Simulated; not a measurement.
# F2S2Tb2, PBE +U: a self-consistent calculation at fixed positions

Program: an electronic-structure code (development build), plane waves with its own PAW datasets. The cell is a known structure type with other elements put in, then strained and with its atoms displaced. It was generated, and needn't be a real material.

## Input

Lengths are in Å, energies in eV and positions fractional. Keys for the starting density, mixing and convergence are left out.

```yaml
crystal:
  lattice:
    - [3.813121, -0.004364, 0.023826]
    - [-0.004364, 3.844424, -0.023946]
    - [0.042305, -0.042518, 6.810288]
  atoms:
    - { symbol: F, position: [0.74527, 0.28708, 0.013754] }
    - { symbol: F, position: [0.195332, 0.80341, 0.026656] }
    - { symbol: S, position: [0.327258, 0.245142, 0.64669] }
    - { symbol: S, position: [0.707337, 0.669447, 0.338197] }
    - { symbol: Tb, position: [0.331012, 0.242488, 0.231817] }
    - { symbol: Tb, position: [0.772871, 0.758387, 0.741633] }
kpoints:
  mp_grid: { grid: [5, 5, 3], shift: [0.0, 0.5, 0.5] }
magnetization:
  spin_polarized: false
scf:
  occupations: { method: fermi_dirac }
hamiltonian:
  pseudopotentials: { kind: paw }
  xc: pbe
  hubbard:
    projectors: all-electron-ortho-atomic
    sites: [{ species: Tb, l: f, u_eff: 7.28 }]
basis:
  ecutwfc: 420
```

## Result

- Free energy: -23304.4350 eV per cell, -3884.0725 eV per atom (its zero depends on the PAW datasets)
- Energy extrapolated to zero smearing: -23304.4310 eV per cell
- Valence electrons: 64
- k-points at the start of the run: 38
- Spin: not polarised

Electrons near each atom are the smooth valence density's integral over a sphere (radii in Å: F 0.96, S 1.32, Tb 1.40). The spheres may overlap, only waves up to 11 Å⁻¹ are summed, and the values aren't ionic charges.

| Atom | Electrons |
|---|---|
| F 1 | 6.74 |
| F 2 | 6.72 |
| S 3 | 5.50 |
| S 4 | 5.64 |
| Tb 5 | 16.95 |
| Tb 6 | 16.64 |

Eigenvalues of the Hubbard occupation matrices (for one spin):

- Tb 5 4f: 0.01 0.01 0.04 1.00 1.00 1.00 1.00
- Tb 6 4f: 0.01 0.02 0.03 1.00 1.00 1.00 1.00

Long-wave Fourier components of the smooth valence density, as its integral over the cell times exp(-iG·r), in electrons:

| h k l | d, Å | Re | Im |
|---|---|---|---|
| 0 0 1 | 6.809 | 8.42 | -1.96 |
| 0 1 0 | 3.844 | 0.22 | -0.67 |
| 1 0 0 | 3.813 | -5.58 | 2.18 |
| 0 0 2 | 3.405 | -15.9 | -7.27 |
| 0 1 -1 | 3.366 | 20.7 | -3.17 |
| 1 0 1 | 3.345 | -16.2 | 5.58 |
| 0 1 1 | 3.330 | -17.9 | -0.53 |
| 1 0 -1 | 3.309 | 20.8 | -8.42 |
| 1 -1 0 | 2.710 | 14.6 | -12.8 |
| 1 1 0 | 2.704 | -13.1 | 5.13 |
| 0 1 -2 | 2.565 | 3.73 | 0.74 |
| 1 0 2 | 2.555 | 0.43 | -0.38 |
| 1 -1 1 | 2.533 | -14.7 | -1.92 |
| 0 1 2 | 2.533 | -3.88 | -2.16 |

This state isn't known to be the ground state.
